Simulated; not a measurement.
# Ta12Se2, r2SCAN: a self-consistent calculation at fixed positions

Program: an electronic-structure code (development build), plane waves with its own PAW datasets. The cell is a known structure type with other elements put in, at an estimated volume. It was generated, and needn't be a real material.

## Input

Lengths are in Å, energies in eV and positions fractional. Keys for the starting density, mixing and convergence are left out.

```yaml
crystal:
  lattice:
    - [5.285812, 0.0, 0.0]
    - [-1.108387, 4.065952, -6.294169]
    - [-2.483565, 3.377576, 6.294169]
  atoms:
    - { symbol: Ta, position: [0.9972, 0.7033, 0.6281] }
    - { symbol: Ta, position: [0.0028, 0.2967, 0.3719] }
    - { symbol: Se, position: [0.926, 0.418, 0.704] }
    - { symbol: Se, position: [0.074, 0.582, 0.296] }
    - { symbol: Ta, position: [0.1491, 0.1487, 0.7205] }
    - { symbol: Ta, position: [0.8509, 0.8513, 0.2795] }
    - { symbol: Ta, position: [0.2287, 0.6921, 0.0648] }
    - { symbol: Ta, position: [0.7713, 0.3079, 0.9352] }
    - { symbol: Ta, position: [0.5, 0.0, 0.0] }
    - { symbol: Ta, position: [0.4427, 0.4108, 0.2238] }
    - { symbol: Ta, position: [0.5573, 0.5892, 0.7762] }
    - { symbol: Ta, position: [0.0, 0.0, 0.0] }
    - { symbol: Ta, position: [0.4727, 0.138, 0.4254] }
    - { symbol: Ta, position: [0.5273, 0.862, 0.5746] }
kpoints:
  mp_grid: { grid: [4, 3, 3], shift: [0.0, 0.0, 0.0] }
magnetization:
  spin_polarized: false
scf:
  occupations: { method: fermi_dirac, width: 0.034 }
  lower_state_search: "off"
hamiltonian:
  pseudopotentials: { kind: paw }
  xc: r2scan
basis:
  ecutwfc: 500
```

## Result

- Free energy: -130289.3743 eV per cell, -9306.3839 eV per atom (its zero depends on the PAW datasets)
- Energy extrapolated to zero smearing: -130289.3601 eV per cell
- Valence electrons: 188
- k-points at the start of the run: 19
- Spin: not polarised

Electrons near each atom are the smooth valence density's integral over a sphere (radii in Å: Ta 1.40, Se 1.40). The spheres may overlap, only waves up to 11 Å⁻¹ are summed, and the values aren't ionic charges.

| Atom | Electrons |
|---|---|
| Ta 1 | 11.51 |
| Ta 2 | 11.51 |
| Se 3 | 16.00 |
| Se 4 | 16.00 |
| Ta 5 | 11.17 |
| Ta 6 | 11.17 |
| Ta 7 | 11.43 |
| Ta 8 | 11.43 |
| Ta 9 | 11.50 |
| Ta 10 | 11.13 |
| Ta 11 | 11.13 |
| Ta 12 | 11.52 |
| Ta 13 | 11.24 |
| Ta 14 | 11.24 |

Long-wave Fourier components of the smooth valence density, as its integral over the cell times exp(-iG·r), in electrons:

| h k l | d, Å | Re | Im |
|---|---|---|---|
| 0 1 0 | 6.559 | -8.38 | 0.00 |
| 0 1 -1 | 6.294 | 3.47 | 0.00 |
| 0 0 1 | 6.252 | -1.29 | 0.00 |
| 1 0 -1 | 4.916 | 6.40 | 0.00 |
| 1 0 0 | 4.725 | 20.2 | 0.00 |
| 1 -1 0 | 4.603 | -22.2 | 0.00 |
| 1 1 -1 | 4.020 | -9.91 | 0.00 |
| 0 2 -1 | 3.743 | 10.6 | 0.00 |
| 0 1 1 | 3.716 | 11.7 | 0.00 |
| 1 -1 1 | 3.576 | 4.50 | 0.00 |
| 0 1 -2 | 3.571 | 17.5 | 0.00 |
| 1 1 -2 | 3.409 | 8.82 | 0.00 |
| 1 1 0 | 3.355 | -11.2 | 0.00 |
| 1 0 -2 | 3.349 | -11.4 | 0.00 |

This state isn't known to be the ground state.
